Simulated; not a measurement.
# CdMg2, PBE: a self-consistent calculation at fixed positions

Program: an electronic-structure code (development build), plane waves with its own PAW datasets. The cell is a crystal's, with a point defect. It was generated, and needn't be a real material.

## Input

Lengths are in Å, energies in eV and positions fractional. Keys for the starting density, mixing and convergence are left out.

```yaml
crystal:
  lattice:
    - [5.169574, -0.054876, 0.00822]
    - [-0.035382, 3.205149, -0.054985]
    - [0.008666, -0.089912, 5.103321]
  atoms:
    - { symbol: Cd, position: [0.719003, 0.932771, 0.795746] }
    - { symbol: Mg, position: [0.242712, 0.495168, 0.64615] }
    - { symbol: Mg, position: [0.757237, 0.518857, 0.307996] }
kpoints:
  mp_grid: { grid: [4, 6, 4], shift: [0.0, 0.5, 0.0] }
magnetization:
  spin_polarized: false
scf:
  occupations: { method: fermi_dirac }
  lower_state_search: "off"
hamiltonian:
  pseudopotentials: { kind: paw }
  xc: pbe
basis:
  ecutwfc: 420
```

## Result

- Free energy: -12101.5690 eV per cell, -4033.8563 eV per atom (its zero depends on the PAW datasets)
- Energy extrapolated to zero smearing: -12101.5455 eV per cell
- Valence electrons: 40
- k-points at the start of the run: 48
- Spin: not polarised

Electrons near each atom are the smooth valence density's integral over a sphere (radii in Å: Cd 1.40, Mg 1.40). The spheres may overlap, only waves up to 11 Å⁻¹ are summed, and the values aren't ionic charges.

| Atom | Electrons |
|---|---|
| Cd 1 | 18.77 |
| Mg 2 | 8.79 |
| Mg 3 | 8.83 |

Long-wave Fourier components of the smooth valence density, as its integral over the cell times exp(-iG·r), in electrons:

| h k l | d, Å | Re | Im |
|---|---|---|---|
| 1 0 0 | 5.169 | -2.56 | 16.9 |
| 0 0 1 | 5.101 | -3.36 | 15.3 |
| 1 0 1 | 3.636 | -2.18 | 3.23 |
| 1 0 -1 | 3.626 | -0.17 | 8.93 |
| 0 1 0 | 3.203 | -1.55 | 6.43 |
| 0 1 -1 | 2.756 | 13.9 | -10.6 |
| 1 -1 0 | 2.749 | 3.24 | 12.2 |
| 1 1 0 | 2.697 | -8.79 | 10.1 |
| 0 1 1 | 2.671 | 5.66 | 12.8 |
| 2 0 0 | 2.584 | -24.2 | -4.53 |
| 0 0 2 | 2.550 | -16.4 | 4.32 |
| 1 -1 1 | 2.452 | -21.1 | 3.49 |
| 1 1 -1 | 2.412 | 18.5 | 6.65 |
| 1 -1 -1 | 2.389 | 22.0 | -0.43 |

This state isn't known to be the ground state.
